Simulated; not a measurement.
# F6CdNi, PBE: a self-consistent calculation at fixed positions

Program: an electronic-structure code (development build), plane waves with its own PAW datasets. The cell is a known structure type with other elements put in, then strained and with its atoms displaced. It was generated, and needn't be a real material.

## Input

Lengths are in Å, energies in eV and positions fractional. Keys for the starting density, mixing and convergence are left out.

```yaml
crystal:
  lattice:
    - [5.17913, -0.140635, -0.057872]
    - [-2.711359, 4.476604, 0.022068]
    - [0.029215, -2.944644, 4.547058]
  atoms:
    - { symbol: F, position: [0.469781, 0.308594, 0.293152] }
    - { symbol: F, position: [0.017243, 0.455979, 0.239903] }
    - { symbol: F, position: [0.811852, 0.823294, 0.246067] }
    - { symbol: F, position: [0.54618, 0.732576, 0.708849] }
    - { symbol: F, position: [0.001291, 0.581355, 0.744722] }
    - { symbol: F, position: [0.170465, 0.18194, 0.772344] }
    - { symbol: Cd, position: [0.552936, 0.017985, 0.506137] }
    - { symbol: Ni, position: [0.036218, 0.055336, 0.014114] }
kpoints:
  mp_grid: { grid: [5, 5, 4], shift: [0.0, 0.0, 0.5] }
magnetization:
  spin_polarized: false
scf:
  occupations: { method: fermi_dirac }
  lower_state_search: "off"
hamiltonian:
  pseudopotentials: { kind: paw }
  xc: pbe
basis:
  ecutwfc: 420
```

## Result

- Free energy: -18938.8282 eV per cell, -2367.3535 eV per atom (its zero depends on the PAW datasets)
- Energy extrapolated to zero smearing: -18938.7667 eV per cell
- Valence electrons: 80
- k-points at the start of the run: 50
- Spin: not polarised

Electrons near each atom are the smooth valence density's integral over a sphere (radii in Å: F 0.96, Cd 1.40, Ni 1.38). The spheres may overlap, only waves up to 11 Å⁻¹ are summed, and the values aren't ionic charges.

| Atom | Electrons |
|---|---|
| F 1 | 6.55 |
| F 2 | 6.59 |
| F 3 | 6.60 |
| F 4 | 6.56 |
| F 5 | 6.59 |
| F 6 | 6.68 |
| Cd 7 | 18.44 |
| Ni 8 | 17.93 |

Long-wave Fourier components of the smooth valence density, as its integral over the cell times exp(-iG·r), in electrons:

| h k l | d, Å | Re | Im |
|---|---|---|---|
| 0 0 1 | 4.542 | -3.03 | -0.75 |
| 1 -1 0 | 4.357 | 6.31 | 6.02 |
| 0 1 -1 | 4.193 | 4.78 | -5.35 |
| 1 0 0 | 4.124 | 5.35 | 1.98 |
| 1 -1 1 | 3.764 | 23.4 | -3.75 |
| 1 0 -1 | 3.706 | 24.9 | -7.86 |
| 0 1 0 | 3.690 | 19.8 | -4.98 |
| 1 -1 -1 | 2.755 | 28.8 | 1.10 |
| 0 1 -2 | 2.699 | 25.5 | -4.86 |
| 1 0 1 | 2.656 | 32.7 | -8.42 |
| 1 -2 1 | 2.614 | 12.0 | 1.82 |
| 2 -1 0 | 2.586 | 11.5 | -7.32 |
| 1 1 -1 | 2.494 | 7.38 | -10.2 |
| 1 0 -2 | 2.333 | -6.82 | 2.47 |

This state isn't known to be the ground state.
